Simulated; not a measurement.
# TiNaF2, PBE: a self-consistent calculation at fixed positions

Program: an electronic-structure code (development build), plane waves with its own PAW datasets. The cell is a known structure type with other elements put in, at an estimated volume. It was generated, and needn't be a real material.

## Input

Lengths are in Å, energies in eV and positions fractional. Keys for the starting density, mixing and convergence are left out.

```yaml
crystal:
  lattice:
    - [1.579609, 2.735961, 0.0]
    - [-1.579609, 2.735961, 0.0]
    - [-1.579609, 0.911984, 6.2474]
  atoms:
    - { symbol: Ti, position: [0.0, 0.0, 0.0] }
    - { symbol: Na, position: [0.5, 0.0, 0.5] }
    - { symbol: F, position: [0.274, 0.452, 0.822] }
    - { symbol: F, position: [0.726, 0.548, 0.178] }
kpoints:
  mp_grid: { grid: [7, 7, 3], shift: [0.0, 0.5, 0.0] }
magnetization:
  spin_polarized: false
scf:
  occupations: { method: fermi_dirac }
  lower_state_search: "off"
hamiltonian:
  pseudopotentials: { kind: paw }
  xc: pbe
basis:
  ecutwfc: 420
```

## Result

- Free energy: -5604.2300 eV per cell, -1401.0575 eV per atom (its zero depends on the PAW datasets)
- Energy extrapolated to zero smearing: -5604.1713 eV per cell
- Valence electrons: 35
- k-points at the start of the run: 44
- Spin: not polarised

Electrons near each atom are the smooth valence density's integral over a sphere (radii in Å: Ti 1.40, Na 1.40, F 0.96). The spheres may overlap, only waves up to 11 Å⁻¹ are summed, and the values aren't ionic charges.

| Atom | Electrons |
|---|---|
| Ti 1 | 11.13 |
| Na 2 | 8.33 |
| F 3 | 6.74 |
| F 4 | 6.74 |

Long-wave Fourier components of the smooth valence density, as its integral over the cell times exp(-iG·r), in electrons:

| h k l | d, Å | Re | Im |
|---|---|---|---|
| 0 0 1 | 6.247 | 8.01 | 0.00 |
| 0 0 2 | 3.124 | 7.50 | 0.00 |
| 1 1 0 | 2.707 | -1.10 | 0.00 |
| 0 1 1 | 2.707 | -1.10 | 0.00 |
| 1 0 0 | 2.707 | -1.10 | 0.00 |
| 1 1 1 | 2.626 | 3.24 | 0.00 |
| 0 1 0 | 2.626 | 3.24 | 0.00 |
| 1 0 -1 | 2.626 | 3.24 | 0.00 |
| 1 1 -1 | 2.363 | 19.6 | 0.00 |
| 0 1 2 | 2.363 | 19.5 | 0.00 |
| 1 0 1 | 2.363 | 19.6 | 0.00 |
| 0 1 -1 | 2.210 | -6.12 | 0.00 |
| 1 1 2 | 2.210 | -6.12 | 0.00 |
| 1 0 -2 | 2.210 | -6.12 | 0.00 |

This state isn't known to be the ground state.
